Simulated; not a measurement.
# SnSiAu, a composed functional: a self-consistent calculation at fixed positions

Program: an electronic-structure code (development build), plane waves with its own PAW datasets. The cell is a known structure type with other elements put in, at an estimated volume. It was generated, and needn't be a real material.

## Input

Lengths are in Å, energies in eV and positions fractional. Keys for the starting density, mixing and convergence are left out.

```yaml
crystal:
  lattice:
    - [4.170875, 0.0, 0.0]
    - [-2.085437, 3.612087, 0.0]
    - [0.0, 0.0, 3.949157]
  atoms:
    - { symbol: Sn, position: [0.0, 0.0, 0.0] }
    - { symbol: Si, position: [0.3333, 0.6667, 0.5] }
    - { symbol: Au, position: [0.6667, 0.3333, 0.5] }
kpoints:
  mp_grid: { grid: [5, 5, 5], shift: [0.0, 0.0, 0.5] }
magnetization:
  spin_polarized: false
scf:
  occupations: { method: fermi_dirac }
  lower_state_search: "off"
hamiltonian:
  pseudopotentials: { kind: paw }
  xc: { exchange: rpbe, correlation: lda }
basis:
  ecutwfc: 420
```

## Result

- Free energy: -19997.9988 eV per cell, -6665.9996 eV per atom (its zero depends on the PAW datasets)
- Energy extrapolated to zero smearing: -19997.9672 eV per cell
- Valence electrons: 37
- k-points at the start of the run: 27
- Spin: not polarised

Electrons near each atom are the smooth valence density's integral over a sphere (radii in Å: Sn 1.40, Si 1.40, Au 1.40). The spheres may overlap, only waves up to 11 Å⁻¹ are summed, and the values aren't ionic charges.

| Atom | Electrons |
|---|---|
| Sn 1 | 12.18 |
| Si 2 | 3.59 |
| Au 3 | 18.17 |

Long-wave Fourier components of the smooth valence density, as its integral over the cell times exp(-iG·r), in electrons:

| h k l | d, Å | Re | Im |
|---|---|---|---|
| 0 0 1 | 3.949 | -6.22 | 0.00 |
| 0 1 0 | 3.612 | 1.80 | -10.2 |
| 1 0 0 | 3.612 | 1.80 | 10.2 |
| 1 -1 0 | 3.612 | 1.79 | -10.2 |
| 0 1 1 | 2.665 | 12.9 | 8.41 |
| 0 1 -1 | 2.665 | 12.9 | 8.41 |
| 1 0 1 | 2.665 | 12.9 | -8.41 |
| 1 0 -1 | 2.665 | 12.9 | -8.41 |
| 1 -1 1 | 2.665 | 12.9 | 8.41 |
| 1 -1 -1 | 2.665 | 12.9 | 8.41 |
| 1 1 0 | 2.085 | 13.1 | 0.00 |
| 1 -2 0 | 2.085 | 13.1 | 0.00 |
| 2 -1 0 | 2.085 | 13.1 | 0.00 |
| 0 0 2 | 1.975 | 12.0 | 0.00 |

This state isn't known to be the ground state.
